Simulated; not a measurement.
# C6Sc2Al6, r2SCAN: a self-consistent calculation at fixed positions

Program: an electronic-structure code (development build), plane waves with its own PAW datasets. The cell is strained, with displaced atoms. It was generated, and needn't be a real material.

## Input

Lengths are in Å, energies in eV and positions fractional. Keys for the starting density, mixing and convergence are left out.

```yaml
crystal:
  lattice:
    - [3.339099, -0.001938, -0.002892]
    - [-1.671228, 2.889149, 0.0024]
    - [-0.014462, 0.005508, 16.687798]
  atoms:
    - { symbol: C, position: [0.320534, 0.655039, 0.24974] }
    - { symbol: C, position: [0.646494, 0.342739, 0.74816] }
    - { symbol: C, position: [0.311782, 0.652089, 0.58881] }
    - { symbol: C, position: [0.653689, 0.331594, 0.08856] }
    - { symbol: C, position: [0.358926, 0.68733, 0.915152] }
    - { symbol: C, position: [0.661173, 0.365667, 0.415493] }
    - { symbol: Sc, position: [0.041959, 0.021655, 0.99665] }
    - { symbol: Sc, position: [0.989429, 0.963298, 0.495998] }
    - { symbol: Al, position: [0.372237, 0.696685, 0.130641] }
    - { symbol: Al, position: [0.65268, 0.34989, 0.632528] }
    - { symbol: Al, position: [0.297259, 0.638339, 0.375888] }
    - { symbol: Al, position: [0.654467, 0.354555, 0.876486] }
    - { symbol: Al, position: [0.329926, 0.651065, 0.753544] }
    - { symbol: Al, position: [0.667816, 0.336683, 0.247348] }
kpoints:
  mp_grid: { grid: [6, 6, 1], shift: [0.0, 0.0, 0.0] }
magnetization:
  spin_polarized: false
scf:
  occupations: { method: fermi_dirac }
  lower_state_search: "off"
hamiltonian:
  pseudopotentials: { kind: paw }
  xc: r2scan
basis:
  ecutwfc: 500
```

## Result

- Free energy: -9039.3744 eV per cell, -645.6696 eV per atom (its zero depends on the PAW datasets)
- Energy extrapolated to zero smearing: -9039.3633 eV per cell
- Valence electrons: 64
- k-points at the start of the run: 20
- Spin: not polarised

Electrons near each atom are the smooth valence density's integral over a sphere (radii in Å: C 1.06, Sc 1.40, Al 1.40). The spheres may overlap, only waves up to 11 Å⁻¹ are summed, and the values aren't ionic charges.

| Atom | Electrons |
|---|---|
| C 1 | 4.21 |
| C 2 | 4.23 |
| C 3 | 3.89 |
| C 4 | 3.92 |
| C 5 | 3.99 |
| C 6 | 4.00 |
| Sc 7 | 9.82 |
| Sc 8 | 9.83 |
| Al 9 | 2.97 |
| Al 10 | 2.97 |
| Al 11 | 2.91 |
| Al 12 | 2.92 |
| Al 13 | 3.06 |
| Al 14 | 3.04 |

Long-wave Fourier components of the smooth valence density, as its integral over the cell times exp(-iG·r), in electrons:

| h k l | d, Å | Re | Im |
|---|---|---|---|
| 0 0 1 | 16.688 | 0.09 | -0.02 |
| 0 0 2 | 8.344 | 14.3 | 0.62 |
| 0 0 3 | 5.563 | -0.05 | -0.14 |
| 0 0 4 | 4.172 | 12.6 | 2.43 |
| 0 0 5 | 3.338 | -0.02 | -0.21 |
| 1 -1 0 | 2.892 | 4.77 | -2.43 |
| 1 0 0 | 2.889 | 2.92 | -1.55 |
| 0 1 0 | 2.888 | 2.64 | 0.88 |
| 1 -1 -1 | 2.851 | -0.47 | 0.33 |
| 1 -1 1 | 2.849 | 0.20 | 0.72 |
| 1 0 -1 | 2.848 | -0.71 | -1.35 |
| 1 0 1 | 2.846 | -1.16 | -2.16 |
| 0 1 1 | 2.846 | 1.25 | -2.01 |
| 0 1 -1 | 2.846 | 0.71 | -2.27 |

This state isn't known to be the ground state.
